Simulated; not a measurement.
# B2Lu, revPBE: a self-consistent calculation at fixed positions

Program: an electronic-structure code (development build), plane waves with its own PAW datasets. The cell is strained, with displaced atoms. It was generated, and needn't be a real material.

## Input

Lengths are in Å, energies in eV and positions fractional. Keys for the starting density, mixing and convergence are left out.

```yaml
crystal:
  lattice:
    - [3.214296, -0.000875, 0.017197]
    - [-1.607906, 2.782327, -0.038245]
    - [0.019645, -0.039106, 3.642668]
  atoms:
    - { symbol: B, position: [0.307513, 0.674286, 0.543596] }
    - { symbol: B, position: [0.679878, 0.326438, 0.499702] }
    - { symbol: Lu, position: [0.010061, 0.981976, 0.963703] }
kpoints:
  mp_grid: { grid: [6, 6, 5], shift: [0.0, 0.0, 0.5] }
magnetization:
  spin_polarized: false
scf:
  occupations: { method: fermi_dirac }
  lower_state_search: "off"
hamiltonian:
  pseudopotentials: { kind: paw }
  xc: revpbe
basis:
  ecutwfc: 420
```

## Result

- Free energy: -15056.0369 eV per cell, -5018.6790 eV per atom (its zero depends on the PAW datasets)
- Energy extrapolated to zero smearing: -15056.0257 eV per cell
- Valence electrons: 31
- k-points at the start of the run: 92
- Spin: not polarised

Electrons near each atom are the smooth valence density's integral over a sphere (radii in Å: B 1.15, Lu 1.40). The spheres may overlap, only waves up to 11 Å⁻¹ are summed, and the values aren't ionic charges.

| Atom | Electrons |
|---|---|
| B 1 | 3.19 |
| B 2 | 3.13 |
| Lu 3 | 23.37 |

Long-wave Fourier components of the smooth valence density, as the integral over the cell of the density times exp(-iG·r), in electrons:

| h k l | d, Å | Re | Im |
|---|---|---|---|
| 0 0 1 | 3.642 | 15.0 | 4.87 |
| 1 -1 0 | 2.784 | 14.5 | -2.96 |
| 1 0 0 | 2.783 | 15.4 | -1.09 |
| 0 1 0 | 2.781 | 15.2 | 1.87 |
| 0 1 -1 | 2.234 | 14.7 | -1.46 |
| 1 -1 1 | 2.233 | 14.7 | 0.62 |
| 1 0 -1 | 2.213 | 13.6 | -3.87 |
| 1 0 1 | 2.210 | 14.4 | 2.17 |
| 1 -1 -1 | 2.191 | 13.6 | -5.14 |
| 0 1 1 | 2.188 | 13.3 | 4.47 |
| 0 0 2 | 1.821 | 10.6 | 4.74 |
| 2 -1 0 | 1.607 | 9.42 | -2.24 |
| 1 -2 0 | 1.606 | 9.32 | -2.69 |
| 1 1 0 | 1.606 | 9.64 | 0.48 |

This state isn't known to be the ground state.
